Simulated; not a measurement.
# Au2TbNi2, PBE: a self-consistent calculation at fixed positions

Program: an electronic-structure code (development build), plane waves with its own PAW datasets. The cell is a known structure type with other elements put in, at an estimated volume. It was generated, and needn't be a real material.

## Input

Lengths are in Å, energies in eV and positions fractional. Keys for the starting density, mixing and convergence are left out.

```yaml
crystal:
  lattice:
    - [0.0, 4.087276, 0.0]
    - [4.087276, 0.0, 0.0]
    - [2.043638, 2.043638, -4.89722]
  atoms:
    - { symbol: Au, position: [0.75, 0.25, 0.5] }
    - { symbol: Au, position: [0.25, 0.75, 0.5] }
    - { symbol: Tb, position: [0.0, 0.0, 0.0] }
    - { symbol: Ni, position: [0.39, 0.39, 0.22] }
    - { symbol: Ni, position: [0.61, 0.61, 0.78] }
kpoints:
  mp_grid: { grid: [5, 5, 4], shift: [0.5, 0.5, 0.5] }
magnetization:
  spin_polarized: false
scf:
  occupations: { method: fermi_dirac }
  lower_state_search: "off"
hamiltonian:
  pseudopotentials: { kind: paw }
  xc: pbe
basis:
  ecutwfc: 420
```

## Result

- Free energy: -47917.6229 eV per cell, -9583.5246 eV per atom (its zero depends on the PAW datasets)
- Energy extrapolated to zero smearing: -47917.1433 eV per cell
- Valence electrons: 93
- k-points at the start of the run: 30
- Spin: not polarised

Electrons near each atom are the smooth valence density's integral over a sphere (radii in Å: Au 1.40, Tb 1.40, Ni 1.38). The spheres may overlap, only waves up to 11 Å⁻¹ are summed, and the values aren't ionic charges.

| Atom | Electrons |
|---|---|
| Au 1 | 18.13 |
| Au 2 | 18.13 |
| Tb 3 | 16.87 |
| Ni 4 | 18.07 |
| Ni 5 | 18.07 |

Long-wave Fourier components of the smooth valence density, as its integral over the cell times exp(-iG·r), in electrons:

| h k l | d, Å | Re | Im |
|---|---|---|---|
| 0 0 1 | 4.897 | -9.93 | 0.00 |
| 0 1 0 | 3.772 | -9.55 | 0.00 |
| 0 1 1 | 3.772 | -9.55 | 0.00 |
| 1 0 0 | 3.772 | -9.55 | 0.00 |
| 1 0 1 | 3.772 | -9.55 | 0.00 |
| 1 1 1 | 2.890 | 15.4 | 0.00 |
| 1 -1 0 | 2.890 | 15.4 | 0.00 |
| 0 1 2 | 2.551 | 22.1 | 0.00 |
| 0 1 -1 | 2.551 | 22.1 | 0.00 |
| 1 0 2 | 2.551 | 22.1 | 0.00 |
| 1 0 -1 | 2.551 | 22.1 | 0.00 |
| 1 1 0 | 2.489 | 33.8 | 0.00 |
| 1 1 2 | 2.489 | 33.8 | 0.00 |
| 1 -1 1 | 2.489 | 33.8 | 0.00 |

This state isn't known to be the ground state.
